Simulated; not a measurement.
# YbBa11O12, PBEsol: a self-consistent calculation at fixed positions

Program: an electronic-structure code (development build), plane waves with its own PAW datasets. The cell is a crystal's, with a point defect. It was generated, and needn't be a real material.

## Input

Lengths are in Å, energies in eV and positions fractional. Keys for the starting density, mixing and convergence are left out.

```yaml
crystal:
  lattice:
    - [0.0, 5.56213465, 5.56213465]
    - [5.56213465, 0.0, 5.56213465]
    - [8.34320198, 8.34320198, 0.0]
  atoms:
    - { symbol: Yb, position: [0.0, 0.0, 0.0], spin: 1.0 }
    - { symbol: Ba, position: [0.0, 0.0, 0.333333333] }
    - { symbol: Ba, position: [0.0, 0.0, 0.666666667] }
    - { symbol: Ba, position: [0.0, 0.5, 0.0] }
    - { symbol: Ba, position: [0.0, 0.5, 0.333333333] }
    - { symbol: Ba, position: [0.0, 0.5, 0.666666667] }
    - { symbol: Ba, position: [0.5, 0.0, 0.0] }
    - { symbol: Ba, position: [0.5, 0.0, 0.333333333] }
    - { symbol: Ba, position: [0.5, 0.0, 0.666666667] }
    - { symbol: Ba, position: [0.5, 0.5, 0.0] }
    - { symbol: Ba, position: [0.5, 0.5, 0.333333333] }
    - { symbol: Ba, position: [0.5, 0.5, 0.666666667] }
    - { symbol: O, position: [0.25, 0.25, 0.166666667] }
    - { symbol: O, position: [0.25, 0.25, 0.5] }
    - { symbol: O, position: [0.257107365, 0.257107365, 0.82859509] }
    - { symbol: O, position: [0.257107365, 0.742892635, 0.17140491] }
    - { symbol: O, position: [0.25, 0.75, 0.5] }
    - { symbol: O, position: [0.257107365, 0.742892635, 0.82859509] }
    - { symbol: O, position: [0.742892635, 0.257107365, 0.17140491] }
    - { symbol: O, position: [0.75, 0.25, 0.5] }
    - { symbol: O, position: [0.742892635, 0.257107365, 0.82859509] }
    - { symbol: O, position: [0.742892635, 0.742892635, 0.17140491] }
    - { symbol: O, position: [0.75, 0.75, 0.5] }
    - { symbol: O, position: [0.75, 0.75, 0.833333333] }
kpoints:
  mp_grid: { grid: [3, 3, 2], shift: [0.0, 0.0, 0.5] }
magnetization:
  spin_polarized: true
scf:
  occupations: { method: fermi_dirac }
hamiltonian:
  pseudopotentials: { kind: paw }
  xc: pbesol
basis:
  ecutwfc: 420
total_charge: 1
```

## Result

- Free energy: -84934.4780 eV per cell, -3538.9366 eV per atom (its zero depends on the PAW datasets)
- Energy extrapolated to zero smearing: -84934.2771 eV per cell
- Valence electrons: 205
- k-points at the start of the run: 6
- Spin: collinear

Electrons near each atom are the smooth valence density's integral over a sphere (radii in Å: Yb 1.40, Ba 1.40, O 0.95). The spheres may overlap, only waves up to 11 Å⁻¹ are summed, and the values aren't ionic charges. The spin moments are the program's own, from other spheres that don't overlap.

| Atom | Electrons | Spin moment, μB |
|---|---|---|
| Yb 1 | 21.75 | 0.31 |
| Ba 2 | 7.39 | 0.00 |
| Ba 3 | 7.39 | 0.00 |
| Ba 4 | 7.39 | 0.00 |
| Ba 5 | 7.39 | 0.00 |
| Ba 6 | 7.39 | 0.00 |
| Ba 7 | 7.39 | 0.00 |
| Ba 8 | 7.39 | 0.00 |
| Ba 9 | 7.39 | 0.00 |
| Ba 10 | 7.39 | 0.00 |
| Ba 11 | 7.41 | 0.00 |
| Ba 12 | 7.41 | 0.00 |
| O 13 | 5.53 | 0.00 |
| O 14 | 5.53 | 0.00 |
| O 15 | 5.52 | 0.00 |
| O 16 | 5.52 | 0.00 |
| O 17 | 5.53 | 0.00 |
| O 18 | 5.52 | 0.00 |
| O 19 | 5.52 | 0.00 |
| O 20 | 5.53 | 0.00 |
| O 21 | 5.52 | 0.00 |
| O 22 | 5.52 | 0.00 |
| O 23 | 5.53 | 0.00 |
| O 24 | 5.53 | 0.00 |

Long-wave Fourier components of the smooth valence density, as its integral over the cell times exp(-iG·r), in electrons:

| h k l | d, Å | Re | Im |
|---|---|---|---|
| 0 0 1 | 9.634 | 13.0 | 0.00 |
| 1 1 1 | 6.812 | 12.6 | 0.00 |
| 0 1 1 | 6.423 | 13.3 | 0.00 |
| 1 0 1 | 6.423 | 13.3 | 0.00 |
| 1 0 0 | 6.423 | 12.3 | 0.00 |
| 0 1 0 | 6.423 | 12.3 | 0.00 |
| 1 1 2 | 5.562 | 12.3 | 0.00 |
| 1 1 0 | 5.562 | 13.8 | 0.00 |
| 0 0 2 | 4.817 | 12.1 | 0.00 |
| 0 1 2 | 4.673 | 14.1 | 0.00 |
| 1 0 2 | 4.673 | 14.1 | 0.00 |
| 1 0 -1 | 4.673 | 12.8 | 0.00 |
| 0 1 -1 | 4.673 | 12.8 | 0.00 |
| 1 1 3 | 3.933 | 13.6 | 0.00 |

This state isn't known to be the ground state.
